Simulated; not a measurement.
# La2B4C4, r2SCAN: a self-consistent calculation at fixed positions

Program: an electronic-structure code (development build), plane waves with its own PAW datasets. The cell is strained, with displaced atoms. It was generated, and needn't be a real material.

## Input

Lengths are in Å, energies in eV and positions fractional. Keys for the starting density, mixing and convergence are left out.

```yaml
crystal:
  lattice:
    - [5.504147, -0.110427, 0.06563]
    - [-0.110427, 5.452029, -0.048212]
    - [0.048095, -0.035331, 3.966751]
  atoms:
    - { symbol: La, position: [0.000711, 0.999594, 0.99642] }
    - { symbol: La, position: [0.491252, 0.504948, 0.003689] }
    - { symbol: B, position: [0.364118, 0.85988, 0.49745] }
    - { symbol: B, position: [0.140727, 0.363787, 0.516789] }
    - { symbol: B, position: [0.634807, 0.14256, 0.499816] }
    - { symbol: B, position: [0.865612, 0.626982, 0.499842] }
    - { symbol: C, position: [0.161912, 0.659751, 0.496912] }
    - { symbol: C, position: [0.341561, 0.153638, 0.506454] }
    - { symbol: C, position: [0.842472, 0.341021, 0.504743] }
    - { symbol: C, position: [0.660836, 0.833874, 0.490534] }
kpoints:
  mp_grid: { grid: [4, 4, 5], shift: [0.0, 0.0, 0.5] }
magnetization:
  spin_polarized: false
scf:
  occupations: { method: fermi_dirac }
  lower_state_search: "off"
hamiltonian:
  pseudopotentials: { kind: paw }
  xc: r2scan
basis:
  ecutwfc: 500
```

## Result

- Free energy: -14167.1230 eV per cell, -1416.7123 eV per atom (its zero depends on the PAW datasets)
- Energy extrapolated to zero smearing: -14167.0917 eV per cell
- Valence electrons: 50
- k-points at the start of the run: 42
- Spin: not polarised

Electrons near each atom are the smooth valence density's integral over a sphere (radii in Å: La 1.40, B 1.15, C 1.06). The spheres may overlap, only waves up to 11 Å⁻¹ are summed, and the values aren't ionic charges.

| Atom | Electrons |
|---|---|
| La 1 | 8.24 |
| La 2 | 8.26 |
| B 3 | 3.72 |
| B 4 | 3.57 |
| B 5 | 3.60 |
| B 6 | 3.64 |
| C 7 | 4.27 |
| C 8 | 4.21 |
| C 9 | 4.28 |
| C 10 | 4.13 |

Long-wave Fourier components of the smooth valence density, as the integral over the cell of the density times exp(-iG·r), in electrons:

| h k l | d, Å | Re | Im |
|---|---|---|---|
| 1 0 0 | 5.500 | -0.05 | -0.56 |
| 0 1 0 | 5.448 | -0.25 | 0.30 |
| 0 0 1 | 3.966 | -7.90 | 0.14 |
| 1 -1 0 | 3.950 | 4.93 | 0.36 |
| 1 1 0 | 3.795 | 4.76 | -0.15 |
| 1 0 1 | 3.253 | 0.25 | 0.17 |
| 0 1 -1 | 3.232 | -0.32 | 0.04 |
| 1 0 -1 | 3.181 | -0.18 | -0.56 |
| 0 1 1 | 3.180 | 0.62 | 0.14 |
| 1 -1 1 | 2.840 | 12.2 | 0.38 |
| 1 -1 -1 | 2.759 | 11.4 | 0.38 |
| 2 0 0 | 2.750 | 2.12 | 0.45 |
| 1 1 1 | 2.748 | 11.3 | 0.20 |
| 1 1 -1 | 2.736 | 11.1 | 0.36 |

This state isn't known to be the ground state.
